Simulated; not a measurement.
# Ga4Au4Ca4, r2SCAN: a self-consistent calculation at fixed positions

Program: an electronic-structure code (development build), plane waves with its own PAW datasets. The cell matches entry 1510615 of the Crystallography Open Database, at 1.025 times its volume per atom.

## Input

Lengths are in Å, energies in eV and positions fractional. Keys for the starting density, mixing and convergence are left out.

```yaml
crystal:
  lattice:
    - [7.341357, 0.0, 0.0]
    - [0.0, 4.579023, 0.0]
    - [0.0, 0.0, 7.796033]
  atoms:
    - { symbol: Ga, position: [0.1807, 0.25, 0.0792] }
    - { symbol: Ga, position: [0.3193, 0.75, 0.5792] }
    - { symbol: Ga, position: [0.6807, 0.25, 0.4208] }
    - { symbol: Ga, position: [0.8193, 0.75, 0.9208] }
    - { symbol: Au, position: [0.2947, 0.25, 0.4063] }
    - { symbol: Au, position: [0.2053, 0.75, 0.9063] }
    - { symbol: Au, position: [0.7947, 0.25, 0.0937] }
    - { symbol: Au, position: [0.7053, 0.75, 0.5937] }
    - { symbol: Ca, position: [0.0062, 0.25, 0.6994] }
    - { symbol: Ca, position: [0.4938, 0.75, 0.1994] }
    - { symbol: Ca, position: [0.5062, 0.25, 0.8006] }
    - { symbol: Ca, position: [0.9938, 0.75, 0.3006] }
kpoints:
  mp_grid: { grid: [3, 4, 3], shift: [0.5, 0.0, 0.0] }
magnetization:
  spin_polarized: false
scf:
  occupations: { method: fermi_dirac }
  lower_state_search: "off"
hamiltonian:
  pseudopotentials: { kind: paw }
  xc: r2scan
basis:
  ecutwfc: 500
```

## Result

- Free energy: -75111.0482 eV per cell, -6259.2540 eV per atom (its zero depends on the PAW datasets)
- Energy extrapolated to zero smearing: -75110.9543 eV per cell
- Valence electrons: 168
- k-points at the start of the run: 12
- Spin: not polarised

Electrons near each atom are the smooth valence density's integral over a sphere (radii in Å: Ga 1.40, Au 1.40, Ca 1.40). The spheres may overlap, only waves up to 11 Å⁻¹ are summed, and the values aren't ionic charges.

| Atom | Electrons |
|---|---|
| Ga 1 | 12.03 |
| Ga 2 | 12.03 |
| Ga 3 | 12.03 |
| Ga 4 | 12.03 |
| Au 5 | 17.95 |
| Au 6 | 17.95 |
| Au 7 | 17.95 |
| Au 8 | 17.95 |
| Ca 9 | 8.40 |
| Ca 10 | 8.40 |
| Ca 11 | 8.40 |
| Ca 12 | 8.40 |

Long-wave Fourier components of the smooth valence density, as its integral over the cell times exp(-iG·r), in electrons:

| h k l | d, Å | Re | Im |
|---|---|---|---|
| 1 0 1 | 5.345 | 21.9 | 0.00 |
| 1 0 -1 | 5.345 | 21.9 | 0.00 |
| 0 1 1 | 3.948 | -25.7 | 0.00 |
| 0 1 -1 | 3.948 | 25.7 | 0.00 |
| 0 0 2 | 3.898 | 22.3 | 0.00 |
| 2 0 0 | 3.671 | -46.6 | 0.00 |
| 1 1 1 | 3.477 | 11.2 | 0.00 |
| 1 1 -1 | 3.477 | 11.2 | 0.00 |
| 1 -1 1 | 3.477 | -11.2 | 0.00 |
| 1 -1 -1 | 3.477 | -11.2 | 0.00 |
| 1 0 2 | 3.443 | 16.3 | 0.00 |
| 1 0 -2 | 3.443 | -16.3 | 0.00 |
| 2 0 1 | 3.321 | 2.84 | 0.00 |
| 2 0 -1 | 3.321 | -2.84 | 0.00 |

This state isn't known to be the ground state.
